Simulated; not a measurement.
# O2HgK2, HSE06: a self-consistent calculation at fixed positions

Program: an electronic-structure code (development build), plane waves with its own PAW datasets. The cell is a known structure type with other elements put in, at an estimated volume. It was generated, and needn't be a real material.

## Input

Lengths are in Å, energies in eV and positions fractional. Keys for the starting density, mixing and convergence are left out.

```yaml
crystal:
  lattice:
    - [0.0, 4.192533, 0.0]
    - [4.192533, 0.0, 0.0]
    - [2.096266, 2.096266, -6.992373]
  atoms:
    - { symbol: O, position: [0.136, 0.136, 0.728] }
    - { symbol: O, position: [0.864, 0.864, 0.272] }
    - { symbol: Hg, position: [0.0, 0.0, 0.0] }
    - { symbol: K, position: [0.343, 0.343, 0.314] }
    - { symbol: K, position: [0.657, 0.657, 0.686] }
kpoints:
  mp_grid: { grid: [3, 3, 2], shift: [0, 0, 0] }
magnetization:
  spin_polarized: false
scf:
  occupations: { method: fermi_dirac }
hamiltonian:
  pseudopotentials: { kind: paw }
  xc: hse06
basis:
  ecutwfc: 420
```

## Result

The hybrid ran on the mesh above. Its free energy and density were then corrected to a 5×5×3 mesh, by adding the change that a PBE run showed between the two meshes.

- Free energy: -18028.2951 eV per cell, -3605.6590 eV per atom (its zero depends on the PAW datasets)
- Valence electrons: 50
- k-points at the start of the run: 8
- Spin: not polarised

Electrons near each atom are the smooth valence density's integral over a sphere (radii in Å: O 0.95, Hg 1.40, K 1.40). The spheres may overlap, only waves up to 11 Å⁻¹ are summed, and the values aren't ionic charges.

| Atom | Electrons |
|---|---|
| O 1 | 5.65 |
| O 2 | 5.65 |
| Hg 3 | 19.10 |
| K 4 | 7.81 |
| K 5 | 7.81 |

Long-wave Fourier components of the smooth valence density, as its integral over the cell times exp(-iG·r), in electrons:

| h k l | d, Å | Re | Im |
|---|---|---|---|
| 0 0 1 | 6.992 | 10.3 | 0.00 |
| 0 1 0 | 4.016 | 15.2 | 0.00 |
| 0 1 1 | 4.016 | 15.2 | 0.00 |
| 1 0 0 | 4.016 | 15.2 | 0.00 |
| 1 0 1 | 4.016 | 15.2 | 0.00 |
| 0 0 2 | 3.496 | -3.91 | 0.00 |
| 0 1 2 | 3.117 | 15.3 | 0.00 |
| 0 1 -1 | 3.117 | 15.3 | 0.00 |
| 1 0 2 | 3.117 | 15.3 | 0.00 |
| 1 0 -1 | 3.117 | 15.3 | 0.00 |
| 1 1 1 | 2.965 | 31.3 | 0.00 |
| 1 -1 0 | 2.965 | 31.3 | 0.00 |
| 1 1 2 | 2.729 | 6.60 | 0.00 |
| 1 -1 1 | 2.729 | 6.60 | 0.00 |

This state isn't known to be the ground state.
